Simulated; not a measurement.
# CsCrSb2S7, PBEsol with spin-orbit coupling: a self-consistent calculation at fixed positions

Program: an electronic-structure code (development build), plane waves with its own PAW datasets. The cell is a known structure type with other elements put in, then strained and with its atoms displaced. It was generated, and needn't be a real material.

## Input

Lengths are in Å, energies in eV and positions fractional. Keys for the starting density, mixing and convergence are left out.

```yaml
crystal:
  lattice:
    - [4.283637, 4.771042, -0.091519]
    - [4.275011, -4.763283, -0.156694]
    - [1.080034, -0.044881, -6.749629]
  atoms:
    - { symbol: Cs, position: [0.905035, 0.093224, 0.019851] }
    - { symbol: Cr, position: [0.510758, 0.514639, 0.508677] }
    - { symbol: Sb, position: [0.921333, 0.670047, 0.574497] }
    - { symbol: Sb, position: [0.355735, 0.085032, 0.43888] }
    - { symbol: S, position: [0.67902, 0.677777, 0.757143] }
    - { symbol: S, position: [0.363178, 0.313875, 0.232644] }
    - { symbol: S, position: [0.823254, 0.50175, 0.348013] }
    - { symbol: S, position: [0.464244, 0.142314, 0.67209] }
    - { symbol: S, position: [0.15992, 0.564153, 0.694671] }
    - { symbol: S, position: [0.464583, 0.847243, 0.257425] }
    - { symbol: S, position: [0.007462, 0.971325, 0.521679] }
kpoints:
  mp_grid: { grid: [3, 3, 3], shift: [0.0, 0.5, 0.5] }
magnetization:
  noncollinear: true
  spin_orbit: true
scf:
  occupations: { method: fermi_dirac }
hamiltonian:
  pseudopotentials: { kind: paw_fr }
  xc: pbesol
total_charge: 2
basis:
  ecutwfc: 420
```

## Result

- Free energy: -27953.2186 eV per cell, -2541.2017 eV per atom (its zero depends on the PAW datasets)
- Energy extrapolated to zero smearing: -27953.1136 eV per cell
- Valence electrons: 93
- k-points at the start of the run: 14
- Spin: spinor wavefunctions, with every site's spin moment under 0.01 μB

Electrons near each atom are the smooth valence density's integral over a sphere (radii in Å: Cs 1.40, Cr 1.40, Sb 1.40, S 1.32). The spheres may overlap, only waves up to 11 Å⁻¹ are summed, and the values aren't ionic charges.

| Atom | Electrons |
|---|---|
| Cs 1 | 6.64 |
| Cr 2 | 13.31 |
| Sb 3 | 15.16 |
| Sb 4 | 14.76 |
| S 5 | 5.85 |
| S 6 | 5.83 |
| S 7 | 5.51 |
| S 8 | 5.88 |
| S 9 | 5.70 |
| S 10 | 5.28 |
| S 11 | 6.02 |

Long-wave Fourier components of the smooth valence density, as its integral over the cell times exp(-iG·r), in electrons:

| h k l | d, Å | Re | Im |
|---|---|---|---|
| 0 0 1 | 6.715 | -40.9 | 1.56 |
| 1 0 0 | 6.321 | -8.69 | -0.93 |
| 0 1 0 | 6.295 | -4.67 | 5.10 |
| 0 1 1 | 4.976 | -0.48 | -15.7 |
| 1 0 1 | 4.937 | 3.07 | 14.5 |
| 1 -1 0 | 4.767 | 14.2 | -22.4 |
| 1 0 -1 | 4.328 | 14.8 | -3.43 |
| 0 1 -1 | 4.285 | 18.9 | -0.34 |
| 1 1 0 | 4.206 | -10.9 | 0.56 |
| 1 -1 -1 | 3.912 | -9.04 | 25.2 |
| 1 1 1 | 3.908 | 0.40 | -1.21 |
| 1 -1 1 | 3.862 | -6.69 | 27.4 |
| 0 0 2 | 3.357 | 14.8 | -5.69 |
| 1 1 -1 | 3.298 | 16.0 | 0.37 |

A later search on this cell and these settings reached a lower state, so the state above isn't the ground state.
